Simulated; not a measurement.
# CsCrBr3, revPBE0: a self-consistent calculation at fixed positions

Program: an electronic-structure code (development build), plane waves with its own PAW datasets. The cell is a known structure type with other elements put in, at an estimated volume. It was generated, and needn't be a real material.

## Input

Lengths are in Å, energies in eV and positions fractional. Keys for the starting density, mixing and convergence are left out.

```yaml
crystal:
  lattice:
    - [5.136489, 0.0, 0.0]
    - [0.0, 5.136489, 0.0]
    - [0.0, 0.0, 5.136489]
  atoms:
    - { symbol: Cs, position: [0.0, 0.0, 0.0] }
    - { symbol: Cr, position: [0.5, 0.5, 0.5], spin: 3.0 }
    - { symbol: Br, position: [0.0, 0.5, 0.5] }
    - { symbol: Br, position: [0.5, 0.0, 0.5] }
    - { symbol: Br, position: [0.5, 0.5, 0.0] }
kpoints:
  mp_grid: { grid: [4, 4, 4], shift: [0, 0, 0] }
magnetization:
  spin_polarized: true
scf:
  occupations: { method: fermi_dirac }
hamiltonian:
  pseudopotentials: { kind: paw }
  xc: revpbe0
basis:
  ecutwfc: 420
```

## Result

- Free energy: -17430.4725 eV per cell, -3486.0945 eV per atom (its zero depends on the PAW datasets)
- Energy extrapolated to zero smearing: -17430.4570 eV per cell
- Valence electrons: 44
- k-points at the start of the run: 10
- Spin: collinear
- Total spin moment of the cell: about 4.0 μB

Electrons near each atom are the smooth valence density's integral over a sphere (radii in Å: Cs 1.40, Cr 1.40, Br 1.40). The spheres may overlap, only waves up to 11 Å⁻¹ are summed, and the values aren't ionic charges. The spin moments are the program's own, from other spheres that don't overlap.

| Atom | Electrons | Spin moment, μB |
|---|---|---|
| Cs 1 | 6.72 | 0.00 |
| Cr 2 | 13.08 | 3.65 |
| Br 3 | 6.21 | -0.03 |
| Br 4 | 6.21 | -0.03 |
| Br 5 | 6.21 | -0.03 |

Long-wave Fourier components of the smooth valence density, as its integral over the cell times exp(-iG·r), in electrons:

| h k l | d, Å | Re | Im |
|---|---|---|---|
| 0 0 1 | 5.136 | -11.1 | 0.00 |
| 0 1 0 | 5.136 | -11.1 | 0.00 |
| 1 0 0 | 5.136 | -11.1 | 0.00 |
| 0 1 1 | 3.632 | 10.6 | 0.00 |
| 0 1 -1 | 3.632 | 10.6 | 0.00 |
| 1 0 1 | 3.632 | 10.6 | 0.00 |
| 1 0 -1 | 3.632 | 10.6 | 0.00 |
| 1 1 0 | 3.632 | 10.6 | 0.00 |
| 1 -1 0 | 3.632 | 10.6 | 0.00 |
| 1 1 1 | 2.966 | 2.08 | 0.00 |
| 1 1 -1 | 2.966 | 2.08 | 0.00 |
| 1 -1 1 | 2.966 | 2.08 | 0.00 |
| 1 -1 -1 | 2.966 | 2.08 | 0.00 |
| 0 0 2 | 2.568 | 16.5 | 0.00 |

This state isn't known to be the ground state.
